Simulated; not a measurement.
# Mn2C2O6, a composed functional: a self-consistent calculation at fixed positions

Program: an electronic-structure code (development build), plane waves with its own PAW datasets. The cell is a known structure type with other elements put in, at an estimated volume. It was generated, and needn't be a real material.

## Input

Lengths are in Å, energies in eV and positions fractional. Keys for the starting density, mixing and convergence are left out.

```yaml
crystal:
  lattice:
    - [4.70637664, 0.0, 0.0]
    - [-2.35318882, 4.07584297, 0.0]
    - [-2.35318882, 1.35861066, 5.01250553]
  atoms:
    - { symbol: Mn, position: [0.0, 0.0, 0.0] }
    - { symbol: Mn, position: [0.5, 0.5, 0.5] }
    - { symbol: C, position: [0.25, 0.75, 0.75] }
    - { symbol: C, position: [0.75, 0.25, 0.25] }
    - { symbol: O, position: [0.9701, 0.4701, 0.75] }
    - { symbol: O, position: [0.5299, 0.75, 0.75] }
    - { symbol: O, position: [0.25, 0.0299, 0.75] }
    - { symbol: O, position: [0.0299, 0.5299, 0.25] }
    - { symbol: O, position: [0.4701, 0.25, 0.25] }
    - { symbol: O, position: [0.75, 0.9701, 0.25] }
kpoints:
  mp_grid: { grid: [5, 5, 4], shift: [0.0, 0.0, 0.0] }
magnetization:
  spin_polarized: false
scf:
  occupations: { method: methfessel_paxton, width: 0.0263 }
  lower_state_search: "off"
hamiltonian:
  pseudopotentials: { kind: paw }
  xc: { exchange: r2scan, correlation: pbe }
basis:
  ecutwfc: 500
```

## Result

- Free energy: -11717.6552 eV per cell, -1171.7655 eV per atom (its zero depends on the PAW datasets)
- Energy extrapolated to zero smearing: -11717.6552 eV per cell
- Valence electrons: 74
- k-points at the start of the run: 33
- Spin: not polarised

Electrons near each atom are the smooth valence density's integral over a sphere (radii in Å: Mn 1.40, C 1.06, O 0.95). The spheres may overlap, only waves up to 11 Å⁻¹ are summed, and the values aren't ionic charges.

| Atom | Electrons |
|---|---|
| Mn 1 | 14.42 |
| Mn 2 | 14.42 |
| C 3 | 5.57 |
| C 4 | 5.57 |
| O 5 | 5.95 |
| O 6 | 5.95 |
| O 7 | 5.95 |
| O 8 | 5.95 |
| O 9 | 5.95 |
| O 10 | 5.95 |

Long-wave Fourier components of the smooth valence density, as its integral over the cell times exp(-iG·r), in electrons:

| h k l | d, Å | Re | Im |
|---|---|---|---|
| 1 0 -1 | 3.583 | 11.9 | 0.00 |
| 0 1 1 | 3.583 | 11.9 | 0.00 |
| 1 -1 0 | 3.583 | 11.9 | 0.00 |
| 0 1 -1 | 2.763 | 28.5 | 0.00 |
| 1 0 1 | 2.763 | 28.5 | 0.00 |
| 1 -1 -2 | 2.763 | 28.5 | 0.00 |
| 0 0 2 | 2.506 | -8.02 | 0.00 |
| 1 1 0 | 2.353 | 10.7 | 0.00 |
| 1 -2 -1 | 2.353 | 10.7 | 0.00 |
| 2 -1 -1 | 2.353 | 10.7 | 0.00 |
| 1 1 1 | 2.130 | 15.3 | 0.00 |
| 1 1 -1 | 2.130 | -15.3 | 0.00 |
| 1 -2 -2 | 2.130 | -15.3 | 0.00 |
| 2 -1 0 | 2.130 | -15.3 | 0.00 |

This state isn't known to be the ground state.
